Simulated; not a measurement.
# V2Na2O6, a composed functional: a self-consistent calculation at fixed positions

Program: an electronic-structure code (development build), plane waves with its own PAW datasets. The cell is a known structure type with other elements put in, then strained and with its atoms displaced. It was generated, and needn't be a real material.

## Input

Lengths are in Å, energies in eV and positions fractional. Keys for the starting density, mixing and convergence are left out.

```yaml
crystal:
  lattice:
    - [5.436068, -0.050282, 0.017306]
    - [-0.050282, 5.376656, 0.021736]
    - [0.012265, 0.015404, 3.782705]
  atoms:
    - { symbol: V, position: [0.991972, 0.01533, 0.990585], spin: 2.0 }
    - { symbol: V, position: [0.499199, 0.514204, 0.017478], spin: 2.0 }
    - { symbol: Na, position: [0.989388, 0.48293, 0.482653], spin: 0.0 }
    - { symbol: Na, position: [0.514652, 0.995231, 0.483177], spin: 0.0 }
    - { symbol: O, position: [0.989058, 0.035258, 0.508561], spin: 0.0 }
    - { symbol: O, position: [0.494492, 0.496863, 0.512544], spin: 0.0 }
    - { symbol: O, position: [0.270163, 0.76558, 0.999803], spin: 0.0 }
    - { symbol: O, position: [0.206384, 0.258619, 0.003064], spin: 0.0 }
    - { symbol: O, position: [0.734592, 0.225911, 0.021753], spin: 0.0 }
    - { symbol: O, position: [0.779552, 0.728474, 0.994924], spin: 0.0 }
kpoints:
  mp_grid: { grid: [4, 4, 5], shift: [0.5, 0.5, 0.0] }
magnetization:
  spin_polarized: true
scf:
  occupations: { method: fermi_dirac, width: 0.0126 }
hamiltonian:
  pseudopotentials: { kind: paw }
  xc: { exchange: slater, correlation: pbe }
basis:
  ecutwfc: 420
```

## Result

- Free energy: -11873.0945 eV per cell, -1187.3094 eV per atom (its zero depends on the PAW datasets)
- Energy extrapolated to zero smearing: -11873.0945 eV per cell
- Valence electrons: 80
- k-points at the start of the run: 40
- Spin: collinear, with every site's spin moment under 0.01 μB

Electrons near each atom are the smooth valence density's integral over a sphere (radii in Å: V 1.40, Na 1.40, O 0.95). The spheres may overlap, only waves up to 11 Å⁻¹ are summed, and the values aren't ionic charges.

| Atom | Electrons |
|---|---|
| V 1 | 14.04 |
| V 2 | 13.33 |
| Na 3 | 8.33 |
| Na 4 | 8.31 |
| O 5 | 5.63 |
| O 6 | 5.60 |
| O 7 | 5.56 |
| O 8 | 5.63 |
| O 9 | 5.61 |
| O 10 | 5.60 |

Long-wave Fourier components of the smooth valence density, as the integral over the cell of the density times exp(-iG·r), in electrons:

| h k l | d, Å | Re | Im |
|---|---|---|---|
| 1 0 0 | 5.435 | 1.31 | 2.10 |
| 0 1 0 | 5.376 | 0.26 | -2.03 |
| 1 -1 0 | 3.858 | 13.5 | 5.49 |
| 1 1 0 | 3.787 | 14.1 | -3.28 |
| 0 0 1 | 3.783 | 14.2 | -1.97 |
| 1 0 1 | 3.114 | 1.53 | 0.60 |
| 0 1 1 | 3.106 | -0.36 | 2.79 |
| 1 0 -1 | 3.095 | 0.57 | -2.11 |
| 0 1 -1 | 3.082 | 1.06 | 0.35 |
| 2 0 0 | 2.718 | 20.3 | 0.95 |
| 1 -1 -1 | 2.703 | 18.8 | -2.19 |
| 1 -1 1 | 2.699 | 19.1 | 2.09 |
| 1 1 1 | 2.690 | 19.0 | 0.43 |
| 0 2 0 | 2.688 | 19.0 | -3.78 |

This state isn't known to be the ground state.
